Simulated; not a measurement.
# Ru2Zn6, PBEsol with spin-orbit coupling: a self-consistent calculation at fixed positions

Program: an electronic-structure code (development build), plane waves with its own PAW datasets. The cell is strained, with displaced atoms. It was generated, and needn't be a real material.

## Input

Lengths are in Å, energies in eV and positions fractional. Keys for the starting density, mixing and convergence are left out.

```yaml
crystal:
  lattice:
    - [-0.00208, 3.838206, -0.004396]
    - [3.836751, -0.00208, 0.000101]
    - [1.917128, 1.927132, -7.886125]
  atoms:
    - { symbol: Ru, position: [0.12564, 0.134595, 0.741985] }
    - { symbol: Ru, position: [0.875115, 0.827974, 0.207695] }
    - { symbol: Zn, position: [0.527815, 0.038563, 0.000295] }
    - { symbol: Zn, position: [0.996002, 0.527458, 0.990328] }
    - { symbol: Zn, position: [0.696703, 0.247001, 0.534335] }
    - { symbol: Zn, position: [0.228502, 0.796381, 0.48907] }
    - { symbol: Zn, position: [0.590737, 0.548903, 0.760876] }
    - { symbol: Zn, position: [0.315894, 0.474295, 0.256309] }
kpoints:
  mp_grid: { grid: [5, 5, 3], shift: [0.0, 0.5, 0.5] }
magnetization:
  noncollinear: true
  spin_orbit: true
scf:
  occupations: { method: fermi_dirac }
hamiltonian:
  pseudopotentials: { kind: paw_fr }
  xc: pbesol
basis:
  ecutwfc: 420
```

## Result

- Free energy: -31320.5849 eV per cell, -3915.0731 eV per atom (its zero depends on the PAW datasets)
- Energy extrapolated to zero smearing: -31320.5174 eV per cell
- Valence electrons: 104
- k-points at the start of the run: 38
- Spin: spinor wavefunctions, with every site's spin moment under 0.01 μB

Electrons near each atom are the smooth valence density's integral over a sphere (radii in Å: Ru 1.40, Zn 1.40). The spheres may overlap, only waves up to 11 Å⁻¹ are summed, and the values aren't ionic charges.

| Atom | Electrons |
|---|---|
| Ru 1 | 15.16 |
| Ru 2 | 15.28 |
| Zn 3 | 11.62 |
| Zn 4 | 11.68 |
| Zn 5 | 11.48 |
| Zn 6 | 11.33 |
| Zn 7 | 11.59 |
| Zn 8 | 11.69 |

Long-wave Fourier components of the smooth valence density, as the integral over the cell of the density times exp(-iG·r), in electrons:

| h k l | d, Å | Re | Im |
|---|---|---|---|
| 0 0 1 | 7.884 | 3.71 | 2.77 |
| 0 0 2 | 3.942 | -3.77 | -6.76 |
| 1 0 1 | 3.731 | 3.06 | 1.68 |
| 0 1 0 | 3.728 | -2.50 | 1.84 |
| 0 1 1 | 3.728 | 14.4 | 4.97 |
| 1 0 0 | 3.727 | 2.89 | -2.14 |
| 1 0 2 | 3.103 | 3.58 | 1.72 |
| 0 1 -1 | 3.099 | -16.4 | 0.80 |
| 0 1 2 | 3.099 | 7.11 | -7.22 |
| 1 0 -1 | 3.096 | 3.80 | 8.86 |
| 1 -1 0 | 2.715 | -1.50 | -5.38 |
| 1 1 1 | 2.712 | -0.85 | 10.4 |
| 0 0 3 | 2.628 | -3.83 | 2.12 |
| 1 -1 1 | 2.568 | 6.90 | 4.73 |

This state isn't known to be the ground state.
